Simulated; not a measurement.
# Si4Ir, r2SCAN: a self-consistent calculation at fixed positions

Program: an electronic-structure code (development build), plane waves with its own PAW datasets. The system is an isolated atom, molecule or cluster in a periodic box.

## Input

Lengths are in Å, energies in eV and positions fractional. Keys for the starting density, mixing and convergence are left out.

```yaml
crystal:
  lattice:
    - [11.505748, 0.0, 0.0]
    - [0.0, 11.505748, 0.0]
    - [0.0, 0.0, 11.505748]
  atoms:
    - { symbol: Si, position: [0.329108354, 0.5, 0.39468061] }
    - { symbol: Ir, position: [0.5, 0.5, 0.5], spin: 1 }
    - { symbol: Si, position: [0.5, 0.329108354, 0.60531939] }
    - { symbol: Si, position: [0.670891646, 0.5, 0.39468061] }
    - { symbol: Si, position: [0.5, 0.670891646, 0.60531939] }
kpoints:
  mp_grid: { grid: [1, 1, 1], shift: [0.0, 0.0, 0.0] }
magnetization:
  spin_polarized: true
scf:
  occupations: { method: fermi_dirac }
hamiltonian:
  pseudopotentials: { kind: paw }
  xc: r2scan
total_charge: 1
basis:
  ecutwfc: 500
```

## Result

- Free energy: -14491.3485 eV per cell, -2898.2697 eV per atom (its zero depends on the PAW datasets)
- Energy extrapolated to zero smearing: -14491.2590 eV per cell
- Valence electrons: 32
- k-points at the start of the run: 1
- Spin: collinear
- Total spin moment of the cell: about 2.0 μB

Electrons near each atom are the smooth valence density's integral over a sphere (radii in Å: Si 1.40, Ir 1.40). The spheres may overlap, only waves up to 11 Å⁻¹ are summed, and the values aren't ionic charges. The spin moments are the program's own, from other spheres that don't overlap.

| Atom | Electrons | Spin moment, μB |
|---|---|---|
| Si 1 | 2.84 | 0.15 |
| Ir 2 | 16.27 | -0.14 |
| Si 3 | 2.84 | 0.15 |
| Si 4 | 2.84 | 0.15 |
| Si 5 | 2.84 | 0.15 |

Long-wave Fourier components of the smooth valence density, as its integral over the cell times exp(-iG·r), in electrons:

| h k l | d, Å | Re | Im |
|---|---|---|---|
| 0 0 1 | 11.506 | -27.2 | 0.00 |
| 0 1 0 | 11.506 | -26.6 | 0.00 |
| 1 0 0 | 11.506 | -26.6 | 0.00 |
| 0 1 1 | 8.136 | 23.2 | 2.00 |
| 0 1 -1 | 8.136 | 23.2 | -2.00 |
| 1 0 1 | 8.136 | 23.2 | -2.00 |
| 1 0 -1 | 8.136 | 23.2 | 2.00 |
| 1 1 0 | 8.136 | 21.8 | 0.00 |
| 1 -1 0 | 8.136 | 21.8 | 0.00 |
| 1 1 1 | 6.643 | -19.7 | 0.00 |
| 1 1 -1 | 6.643 | -19.7 | 0.00 |
| 1 -1 1 | 6.643 | -19.7 | 0.00 |
| 1 -1 -1 | 6.643 | -19.7 | 0.00 |
| 0 0 2 | 5.753 | 17.3 | 0.00 |

This state isn't known to be the ground state.
